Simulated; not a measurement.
# Pb2Ti2O6, r2SCAN +U: a self-consistent calculation at fixed positions

Program: an electronic-structure code (development build), plane waves with its own PAW datasets. The cell matches entry 2107525 of the Crystallography Open Database, at 1.010 times its volume per atom.

## Input

Lengths are in Å, energies in eV and positions fractional. Keys for the starting density, mixing and convergence are left out.

```yaml
crystal:
  lattice:
    - [3.94675827, 3.94675827, 0.0]
    - [0.0, 3.94675827, 4.08159757]
    - [3.94675827, 0.0, 4.08159757]
  atoms:
    - { symbol: Pb, position: [0.0, 0.0, 0.0] }
    - { symbol: Pb, position: [0.5, 0.5, 0.5] }
    - { symbol: Ti, position: [0.2358, 0.2642, 0.2642] }
    - { symbol: Ti, position: [0.7358, 0.7642, 0.7642] }
    - { symbol: O, position: [0.458, 0.042, 0.042] }
    - { symbol: O, position: [0.958, 0.542, 0.542] }
    - { symbol: O, position: [0.459, 0.541, 0.041] }
    - { symbol: O, position: [0.959, 0.041, 0.541] }
    - { symbol: O, position: [0.459, 0.041, 0.541] }
    - { symbol: O, position: [0.959, 0.541, 0.041] }
kpoints:
  mp_grid: { grid: [4, 4, 4], shift: [0.0, 0.5, 0.5] }
magnetization:
  spin_polarized: true
scf:
  occupations: { method: gaussian, width: 0.1745 }
hamiltonian:
  pseudopotentials: { kind: paw }
  xc: r2scan
  hubbard:
    projectors: all-electron-ortho-atomic
    sites: [{ species: Ti, l: d, u_eff: 4.46 }]
basis:
  ecutwfc: 500
```

## Result

- Free energy: -32264.2873 eV per cell, -3226.4287 eV per atom (its zero depends on the PAW datasets)
- Energy extrapolated to zero smearing: -32264.2873 eV per cell
- Valence electrons: 88
- k-points at the start of the run: 11
- Spin: collinear, with every site's spin moment under 0.01 μB

Electrons near each atom are the smooth valence density's integral over a sphere (radii in Å: Pb 1.40, Ti 1.40, O 0.95). The spheres may overlap, only waves up to 11 Å⁻¹ are summed, and the values aren't ionic charges.

| Atom | Electrons |
|---|---|
| Pb 1 | 11.78 |
| Pb 2 | 11.78 |
| Ti 3 | 11.73 |
| Ti 4 | 11.73 |
| O 5 | 5.74 |
| O 6 | 5.74 |
| O 7 | 5.75 |
| O 8 | 5.75 |
| O 9 | 5.75 |
| O 10 | 5.75 |

Long-wave Fourier components of the smooth valence density, as its integral over the cell times exp(-iG·r), in electrons:

| h k l | d, Å | Re | Im |
|---|---|---|---|
| 0 1 1 | 4.082 | -7.03 | 7.97 |
| 1 0 1 | 3.947 | -8.53 | 0.00 |
| 1 1 0 | 3.947 | -8.53 | 0.00 |
| 1 0 -1 | 2.837 | 19.8 | -2.02 |
| 1 1 2 | 2.837 | 19.8 | 2.02 |
| 1 2 1 | 2.837 | 19.8 | 2.02 |
| 1 -1 0 | 2.837 | 19.8 | -2.02 |
| 0 1 -1 | 2.791 | 18.4 | 0.00 |
| 2 1 1 | 2.791 | 18.4 | 0.00 |
| 0 0 2 | 2.304 | 18.8 | -8.99 |
| 0 2 0 | 2.304 | 18.8 | -8.99 |
| 2 0 0 | 2.304 | 18.8 | 8.99 |
| 2 2 2 | 2.304 | 18.8 | -8.99 |
| 0 2 2 | 2.041 | 27.5 | -19.8 |

This state isn't known to be the ground state.
